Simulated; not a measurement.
# Lu6MoSb2, PBE: a self-consistent calculation at fixed positions

Program: an electronic-structure code (development build), plane waves with its own PAW datasets. The cell is disordered. It was generated, and needn't be a real material.

## Input

Lengths are in Å, energies in eV and positions fractional. Keys for the starting density, mixing and convergence are left out.

```yaml
crystal:
  lattice:
    - [6.599473, -0.004714, -0.119937]
    - [-0.860174, 5.75115, 0.113077]
    - [-2.199358, 0.119482, 6.240356]
  atoms:
    - { symbol: Lu, position: [0.251734, 0.558731, 0.443734] }
    - { symbol: Lu, position: [0.643595, 0.935089, 0.63952] }
    - { symbol: Lu, position: [0.06723, 0.985321, 0.532535] }
    - { symbol: Mo, position: [0.69786, 0.448964, 0.57843] }
    - { symbol: Lu, position: [0.090359, 0.986357, 0.067572] }
    - { symbol: Lu, position: [0.118275, 0.509886, 0.927648] }
    - { symbol: Lu, position: [0.459972, 0.23121, 0.886425] }
    - { symbol: Sb, position: [0.869994, 0.300902, 0.194139] }
    - { symbol: Sb, position: [0.637335, 0.635868, 0.151124] }
kpoints:
  mp_grid: { grid: [3, 3, 3], shift: [0.0, 0.0, 0.0] }
magnetization:
  spin_polarized: false
scf:
  occupations: { method: fermi_dirac, width: 0.0135 }
  lower_state_search: "off"
hamiltonian:
  pseudopotentials: { kind: paw }
  xc: pbe
basis:
  ecutwfc: 420
```

## Result

- Free energy: -106315.1597 eV per cell, -11812.7955 eV per atom (its zero depends on the PAW datasets)
- Energy extrapolated to zero smearing: -106315.1578 eV per cell
- Valence electrons: 194
- k-points at the start of the run: 14
- Spin: not polarised

Electrons near each atom are the smooth valence density's integral over a sphere (radii in Å: Lu 1.40, Mo 1.40, Sb 1.40). The spheres may overlap, only waves up to 11 Å⁻¹ are summed, and the values aren't ionic charges.

| Atom | Electrons |
|---|---|
| Lu 1 | 23.04 |
| Lu 2 | 22.95 |
| Lu 3 | 22.98 |
| Mo 4 | 12.51 |
| Lu 5 | 23.00 |
| Lu 6 | 23.04 |
| Lu 7 | 23.12 |
| Sb 8 | 13.55 |
| Sb 9 | 13.21 |

Long-wave Fourier components of the smooth valence density, as its integral over the cell times exp(-iG·r), in electrons:

| h k l | d, Å | Re | Im |
|---|---|---|---|
| 0 0 1 | 6.197 | 1.57 | 12.4 |
| 1 0 0 | 6.134 | 16.6 | -16.2 |
| 0 1 0 | 5.748 | 0.62 | -6.17 |
| 1 0 -1 | 5.373 | 8.77 | 13.0 |
| 1 -1 0 | 4.490 | 9.69 | 3.21 |
| 0 1 1 | 4.292 | -1.12 | -8.29 |
| 1 -1 -1 | 4.239 | -7.07 | -15.6 |
| 0 1 -1 | 4.140 | -16.4 | -35.8 |
| 1 1 0 | 3.950 | 14.8 | 16.6 |
| 1 0 1 | 3.763 | 2.64 | -30.1 |
| 1 1 -1 | 3.672 | 14.8 | 28.5 |
| 1 0 -2 | 3.248 | -19.5 | -30.7 |
| 1 -1 1 | 3.233 | 2.50 | -30.8 |
| 2 0 -1 | 3.221 | 17.2 | -10.1 |

This state isn't known to be the ground state.
